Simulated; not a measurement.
# RbCH3Cl2, r2SCAN: a self-consistent calculation at fixed positions

Program: an electronic-structure code (development build), plane waves with its own PAW datasets. The system is an isolated atom, molecule or cluster in a periodic box.

## Input

Lengths are in Å, energies in eV and positions fractional. Keys for the starting density, mixing and convergence are left out.

```yaml
crystal:
  lattice:
    - [17.089589, 0.0, 0.0]
    - [0.0, 17.089589, 0.0]
    - [0.0, 0.0, 17.089589]
  atoms:
    - { symbol: Rb, position: [0.5, 0.5, 0.5] }
    - { symbol: C, position: [0.645240798, 0.5, 0.559667362] }
    - { symbol: H, position: [0.641830578, 0.5, 0.623357653] }
    - { symbol: H, position: [0.676149447, 0.447857873, 0.539819521] }
    - { symbol: H, position: [0.676149447, 0.552142127, 0.539819521] }
    - { symbol: Cl, position: [0.412829755, 0.650983294, 0.571622005] }
    - { symbol: Cl, position: [0.412829755, 0.349016706, 0.571622005] }
kpoints:
  mp_grid: { grid: [1, 1, 1], shift: [0.0, 0.0, 0.0] }
magnetization:
  spin_polarized: false
scf:
  occupations: { method: fermi_dirac }
  lower_state_search: "off"
hamiltonian:
  pseudopotentials: { kind: paw }
  xc: r2scan
basis:
  ecutwfc: 500
```

## Result

- Free energy: -5744.2515 eV per cell, -820.6074 eV per atom (its zero depends on the PAW datasets)
- Energy extrapolated to zero smearing: -5744.0221 eV per cell
- Valence electrons: 30
- k-points at the start of the run: 1
- Spin: not polarised

Electrons near each atom are the smooth valence density's integral over a sphere (radii in Å: Rb 1.40, C 1.06, H 0.66, Cl 1.28). The spheres may overlap, only waves up to 11 Å⁻¹ are summed, and the values aren't ionic charges.

| Atom | Electrons |
|---|---|
| Rb 1 | 7.46 |
| C 2 | 4.22 |
| H 3 | 0.86 |
| H 4 | 0.86 |
| H 5 | 0.86 |
| Cl 6 | 6.02 |
| Cl 7 | 6.02 |

Long-wave Fourier components of the smooth valence density, as its integral over the cell times exp(-iG·r), in electrons:

| h k l | d, Å | Re | Im |
|---|---|---|---|
| 0 0 1 | 17.090 | -27.3 | 8.86 |
| 0 1 0 | 17.090 | -23.2 | 0.00 |
| 1 0 0 | 17.090 | -24.3 | -1.93 |
| 0 1 1 | 12.084 | 21.4 | -6.10 |
| 0 1 -1 | 12.084 | 21.4 | 6.10 |
| 1 0 1 | 12.084 | 23.4 | -5.16 |
| 1 0 -1 | 12.084 | 21.1 | 8.31 |
| 1 1 0 | 12.084 | 18.7 | -1.12 |
| 1 -1 0 | 12.084 | 18.7 | -1.12 |
| 1 1 1 | 9.867 | -17.1 | 5.56 |
| 1 1 -1 | 9.867 | -17.5 | -3.35 |
| 1 -1 1 | 9.867 | -17.1 | 5.56 |
| 1 -1 -1 | 9.867 | -17.5 | -3.35 |
| 0 0 2 | 8.545 | 20.4 | -14.9 |

This state isn't known to be the ground state.
